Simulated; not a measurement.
# Rb2Hg2N6O12, r2SCAN: a self-consistent calculation at fixed positions

Program: an electronic-structure code (development build), plane waves with its own PAW datasets. The cell is strained, with displaced atoms. It was generated, and needn't be a real material.

## Input

Lengths are in Å, energies in eV and positions fractional. Keys for the starting density, mixing and convergence are left out.

```yaml
crystal:
  lattice:
    - [10.99085, -0.004426, 0.007816]
    - [-0.002213, 5.498318, 0.000491]
    - [0.003908, 0.000491, 5.495854]
  atoms:
    - { symbol: Rb, position: [0.996897, 0.993114, 0.978757] }
    - { symbol: Rb, position: [0.497317, 0.016233, 0.98962] }
    - { symbol: Hg, position: [0.255167, 0.48798, 0.497194] }
    - { symbol: Hg, position: [0.749651, 0.516628, 0.526738] }
    - { symbol: "N", position: [0.988487, 0.488992, 0.499178] }
    - { symbol: "N", position: [0.496461, 0.488277, 0.506329] }
    - { symbol: "N", position: [0.25017, 0.990484, 0.496694] }
    - { symbol: "N", position: [0.744538, 0.991302, 0.478764] }
    - { symbol: "N", position: [0.242595, 0.500922, 0.010589] }
    - { symbol: "N", position: [0.749067, 0.499178, 0.009099] }
    - { symbol: O, position: [0.010697, 0.230625, 0.490587] }
    - { symbol: O, position: [0.49679, 0.230382, 0.492086] }
    - { symbol: O, position: [0.995086, 0.744799, 0.501801] }
    - { symbol: O, position: [0.489855, 0.770894, 0.500001] }
    - { symbol: O, position: [0.257856, 0.007091, 0.234687] }
    - { symbol: O, position: [0.747786, 0.013165, 0.22616] }
    - { symbol: O, position: [0.244125, 0.989542, 0.75395] }
    - { symbol: O, position: [0.74769, 0.989488, 0.772757] }
    - { symbol: O, position: [0.120488, 0.494836, 0.994758] }
    - { symbol: O, position: [0.617456, 0.493396, 0.982691] }
    - { symbol: O, position: [0.379437, 0.505742, 0.005155] }
    - { symbol: O, position: [0.878899, 0.498496, 0.000774] }
kpoints:
  mp_grid: { grid: [2, 4, 4], shift: [0.5, 0.5, 0.5] }
magnetization:
  spin_polarized: false
scf:
  occupations: { method: fermi_dirac }
  lower_state_search: "off"
hamiltonian:
  pseudopotentials: { kind: paw }
  xc: r2scan
basis:
  ecutwfc: 500
```

## Result

- Free energy: -43291.8394 eV per cell, -1967.8109 eV per atom (its zero depends on the PAW datasets)
- Energy extrapolated to zero smearing: -43291.4054 eV per cell
- Valence electrons: 160
- k-points at the start of the run: 16
- Spin: not polarised

Electrons near each atom are the smooth valence density's integral over a sphere (radii in Å: Rb 1.40, Hg 1.40, N 1.02, O 0.95). The spheres may overlap, only waves up to 11 Å⁻¹ are summed, and the values aren't ionic charges.

| Atom | Electrons |
|---|---|
| Rb 1 | 7.46 |
| Rb 2 | 7.47 |
| Hg 3 | 18.46 |
| Hg 4 | 18.40 |
| N 5 | 4.96 |
| N 6 | 4.76 |
| N 7 | 4.92 |
| N 8 | 4.77 |
| N 9 | 5.00 |
| N 10 | 4.89 |
| O 11 | 5.51 |
| O 12 | 5.54 |
| O 13 | 5.56 |
| O 14 | 5.39 |
| O 15 | 5.49 |
| O 16 | 5.57 |
| O 17 | 5.54 |
| O 18 | 5.37 |
| O 19 | 5.65 |
| O 20 | 5.48 |
| O 21 | 5.43 |
| O 22 | 5.53 |

Long-wave Fourier components of the smooth valence density, as its integral over the cell times exp(-iG·r), in electrons:

| h k l | d, Å | Re | Im |
|---|---|---|---|
| 1 0 0 | 10.991 | -1.05 | -0.44 |
| 0 1 0 | 5.498 | -27.0 | -0.16 |
| 0 0 1 | 5.496 | -26.7 | 2.97 |
| 2 0 0 | 5.495 | -27.7 | 2.02 |
| 1 -1 0 | 4.919 | 2.06 | -1.02 |
| 1 0 1 | 4.918 | -2.34 | 2.09 |
| 1 1 0 | 4.916 | -3.50 | 0.69 |
| 1 0 -1 | 4.913 | 3.82 | 1.04 |
| 2 0 1 | 3.889 | 14.3 | -2.09 |
| 2 -1 0 | 3.888 | 15.7 | 0.39 |
| 0 1 1 | 3.887 | 11.6 | -2.82 |
| 0 1 -1 | 3.887 | 15.7 | 0.81 |
| 2 1 0 | 3.885 | 12.3 | -3.06 |
| 2 0 -1 | 3.883 | 11.0 | -1.35 |

This state isn't known to be the ground state.
